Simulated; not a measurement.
# Mg2Sn2Li, PBE: a self-consistent calculation at fixed positions

Program: an electronic-structure code (development build), plane waves with its own PAW datasets. The cell is a known structure type with other elements put in, at an estimated volume. It was generated, and needn't be a real material.

## Input

Lengths are in Å, energies in eV and positions fractional. Keys for the starting density, mixing and convergence are left out.

```yaml
crystal:
  lattice:
    - [4.391143, 0.0, 0.0]
    - [-2.195571, 3.802842, 0.0]
    - [0.0, 0.0, 7.315457]
  atoms:
    - { symbol: Mg, position: [0.3333, 0.6667, 0.6286] }
    - { symbol: Mg, position: [0.6667, 0.3333, 0.3714] }
    - { symbol: Sn, position: [0.3333, 0.6667, 0.2571] }
    - { symbol: Sn, position: [0.6667, 0.3333, 0.7429] }
    - { symbol: Li, position: [0.0, 0.0, 0.0] }
kpoints:
  mp_grid: { grid: [5, 5, 3], shift: [0.0, 0.0, 0.5] }
magnetization:
  spin_polarized: false
scf:
  occupations: { method: fermi_dirac }
  lower_state_search: "off"
hamiltonian:
  pseudopotentials: { kind: paw }
  xc: pbe
basis:
  ecutwfc: 420
```

## Result

- Free energy: -16099.8297 eV per cell, -3219.9659 eV per atom (its zero depends on the PAW datasets)
- Energy extrapolated to zero smearing: -16099.7741 eV per cell
- Valence electrons: 51
- k-points at the start of the run: 24
- Spin: not polarised

Electrons near each atom are the smooth valence density's integral over a sphere (radii in Å: Mg 1.40, Sn 1.40, Li 1.40). The spheres may overlap, only waves up to 11 Å⁻¹ are summed, and the values aren't ionic charges.

| Atom | Electrons |
|---|---|
| Mg 1 | 9.18 |
| Mg 2 | 9.18 |
| Sn 3 | 12.38 |
| Sn 4 | 12.38 |
| Li 5 | 2.43 |

Long-wave Fourier components of the smooth valence density, as its integral over the cell times exp(-iG·r), in electrons:

| h k l | d, Å | Re | Im |
|---|---|---|---|
| 0 0 1 | 7.316 | -11.2 | 0.00 |
| 1 0 0 | 3.803 | -15.5 | 0.00 |
| 0 1 0 | 3.803 | -15.5 | 0.00 |
| 1 -1 0 | 3.803 | -15.5 | 0.00 |
| 0 0 2 | 3.658 | -17.6 | 0.00 |
| 0 1 1 | 3.374 | 13.6 | 0.00 |
| 0 1 -1 | 3.374 | 1.27 | 0.00 |
| 1 0 1 | 3.374 | 1.27 | 0.00 |
| 1 0 -1 | 3.374 | 13.6 | 0.00 |
| 1 -1 1 | 3.374 | 13.6 | 0.00 |
| 1 -1 -1 | 3.374 | 1.28 | 0.00 |
| 1 0 2 | 2.636 | -1.24 | 0.00 |
| 1 0 -2 | 2.636 | 19.5 | 0.00 |
| 0 1 2 | 2.636 | 19.5 | 0.00 |

This state isn't known to be the ground state.
